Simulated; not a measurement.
# Au2Ag2Te4, a composed functional: a self-consistent calculation at fixed positions

Program: an electronic-structure code (development build), plane waves with its own PAW datasets. The cell is strained, with displaced atoms. It was generated, and needn't be a real material.

## Input

Lengths are in Å, energies in eV and positions fractional. Keys for the starting density, mixing and convergence are left out.

```yaml
crystal:
  lattice:
    - [5.29088, 0.13063, 0.061443]
    - [0.112657, 4.242674, 0.115802]
    - [0.094537, 0.195022, 7.402407]
  atoms:
    - { symbol: Au, position: [0.962108, 0.004396, 0.009567] }
    - { symbol: Au, position: [0.988357, 0.982698, 0.497871] }
    - { symbol: Ag, position: [0.484074, 0.504324, 0.002346] }
    - { symbol: Ag, position: [0.516204, 0.461911, 0.511426] }
    - { symbol: Te, position: [0.625447, 0.992969, 0.25618] }
    - { symbol: Te, position: [0.39404, 0.996114, 0.752215] }
    - { symbol: Te, position: [0.125515, 0.487023, 0.256668] }
    - { symbol: Te, position: [0.906785, 0.472647, 0.734975] }
kpoints:
  mp_grid: { grid: [2, 3, 2], shift: [0, 0, 0] }
magnetization:
  spin_polarized: false
scf:
  occupations: { method: fermi_dirac }
hamiltonian:
  pseudopotentials: { kind: paw }
  xc:
    exchange: hjs_pbesol
    correlation: pbesol
    exx: { coeff: 0.281, omega: 0.253 }
basis:
  ecutwfc: 420
```

## Result

The hybrid ran on the mesh above. Its free energy and density were then corrected to a 4×4×3 mesh, by adding the change that a PBEsol run showed between the two meshes.

- Free energy: -68914.4625 eV per cell, -8614.3078 eV per atom (its zero depends on the PAW datasets)
- Valence electrons: 140
- k-points at the start of the run: 8
- Spin: not polarised

Electrons near each atom are the smooth valence density's integral over a sphere (radii in Å: Au 1.40, Ag 1.40, Te 1.40). The spheres may overlap, only waves up to 11 Å⁻¹ are summed, and the values aren't ionic charges.

| Atom | Electrons |
|---|---|
| Au 1 | 17.97 |
| Au 2 | 17.99 |
| Ag 3 | 18.17 |
| Ag 4 | 18.22 |
| Te 5 | 14.25 |
| Te 6 | 14.16 |
| Te 7 | 14.16 |
| Te 8 | 14.17 |

Long-wave Fourier components of the smooth valence density, as its integral over the cell times exp(-iG·r), in electrons:

| h k l | d, Å | Re | Im |
|---|---|---|---|
| 0 0 1 | 7.393 | -2.30 | -0.31 |
| 1 0 0 | 5.285 | -0.49 | 4.13 |
| 1 0 1 | 4.345 | -0.65 | -2.83 |
| 1 0 -1 | 4.255 | -2.40 | 0.04 |
| 0 1 0 | 4.234 | -0.59 | -4.20 |
| 0 1 1 | 3.761 | 2.27 | 0.52 |
| 0 0 2 | 3.696 | 12.2 | -3.75 |
| 0 1 -1 | 3.594 | -0.62 | 3.68 |
| 1 1 0 | 3.389 | 21.6 | 7.95 |
| 1 -1 0 | 3.226 | 20.0 | 5.09 |
| 1 1 1 | 3.148 | 27.0 | -0.63 |
| 1 0 2 | 3.061 | -0.56 | 3.87 |
| 1 1 -1 | 3.017 | -23.8 | -0.30 |
| 1 0 -2 | 2.998 | -3.88 | 4.84 |

This state isn't known to be the ground state.
